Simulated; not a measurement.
# Si2H2Cu2Se6, PBE with spin-orbit coupling: a self-consistent calculation at fixed positions

Program: an electronic-structure code (development build), plane waves with its own PAW datasets. The cell is a known structure type with other elements put in, then strained and with its atoms displaced. It was generated, and needn't be a real material.

## Input

Lengths are in Å, energies in eV and positions fractional. Keys for the starting density, mixing and convergence are left out.

```yaml
crystal:
  lattice:
    - [3.765659, -0.001833, 0.00027]
    - [1.885873, -6.249503, -0.002622]
    - [-0.000689, -0.004235, -9.669723]
  atoms:
    - { symbol: Si, position: [0.851405, 0.485662, 0.738768] }
    - { symbol: Si, position: [0.232622, 0.499165, 0.250227] }
    - { symbol: H, position: [0.917146, 0.049202, 0.044456] }
    - { symbol: H, position: [0.895179, 0.975597, 0.487831] }
    - { symbol: Cu, position: [0.49437, 0.022613, 0.745839] }
    - { symbol: Cu, position: [0.477752, 0.962333, 0.229998] }
    - { symbol: Se, position: [0.374471, 0.261663, 0.936361] }
    - { symbol: Se, position: [0.661624, 0.69036, 0.434078] }
    - { symbol: Se, position: [0.606235, 0.721079, 0.064123] }
    - { symbol: Se, position: [0.351975, 0.245589, 0.538383] }
    - { symbol: Se, position: [0.057028, 0.887298, 0.775341] }
    - { symbol: Se, position: [0.937937, 0.179711, 0.251403] }
kpoints:
  mp_grid: { grid: [5, 3, 2], shift: [0.0, 0.0, 0.0] }
magnetization:
  noncollinear: true
  spin_orbit: true
scf:
  occupations: { method: methfessel_paxton, width: 0.0184 }
hamiltonian:
  pseudopotentials: { kind: paw_fr }
  xc: pbe
basis:
  ecutwfc: 420
```

## Result

- Free energy: -47362.5426 eV per cell, -3946.8785 eV per atom (its zero depends on the PAW datasets)
- Energy extrapolated to zero smearing: -47362.5426 eV per cell
- Valence electrons: 144
- k-points at the start of the run: 16
- Spin: spinor wavefunctions, with every site's spin moment under 0.01 μB

Electrons near each atom are the smooth valence density's integral over a sphere (radii in Å: Si 1.40, H 0.66, Cu 1.40, Se 1.40). The spheres may overlap, only waves up to 11 Å⁻¹ are summed, and the values aren't ionic charges.

| Atom | Electrons |
|---|---|
| Si 1 | 2.58 |
| Si 2 | 2.74 |
| H 3 | 0.44 |
| H 4 | 0.44 |
| Cu 5 | 19.33 |
| Cu 6 | 18.96 |
| Se 7 | 14.81 |
| Se 8 | 14.78 |
| Se 9 | 14.91 |
| Se 10 | 14.77 |
| Se 11 | 15.39 |
| Se 12 | 15.14 |

Long-wave Fourier components of the smooth valence density, as its integral over the cell times exp(-iG·r), in electrons:

| h k l | d, Å | Re | Im |
|---|---|---|---|
| 0 0 1 | 9.670 | 3.14 | -2.94 |
| 0 1 0 | 6.249 | 39.2 | -3.56 |
| 0 1 1 | 5.250 | 8.83 | 10.6 |
| 0 1 -1 | 5.246 | -0.03 | -4.17 |
| 0 0 2 | 4.835 | -22.7 | 2.38 |
| 0 1 2 | 3.825 | -43.6 | -5.30 |
| 0 1 -2 | 3.822 | -47.0 | 3.10 |
| 1 1 0 | 3.607 | -40.1 | -11.5 |
| 1 0 0 | 3.605 | -37.9 | -2.45 |
| 1 1 1 | 3.379 | -25.4 | 0.44 |
| 1 1 -1 | 3.379 | 33.5 | 0.20 |
| 1 0 -1 | 3.378 | -20.4 | -3.43 |
| 1 0 1 | 3.377 | 13.5 | -0.68 |
| 0 0 3 | 3.223 | -13.3 | -3.51 |

This state isn't known to be the ground state.
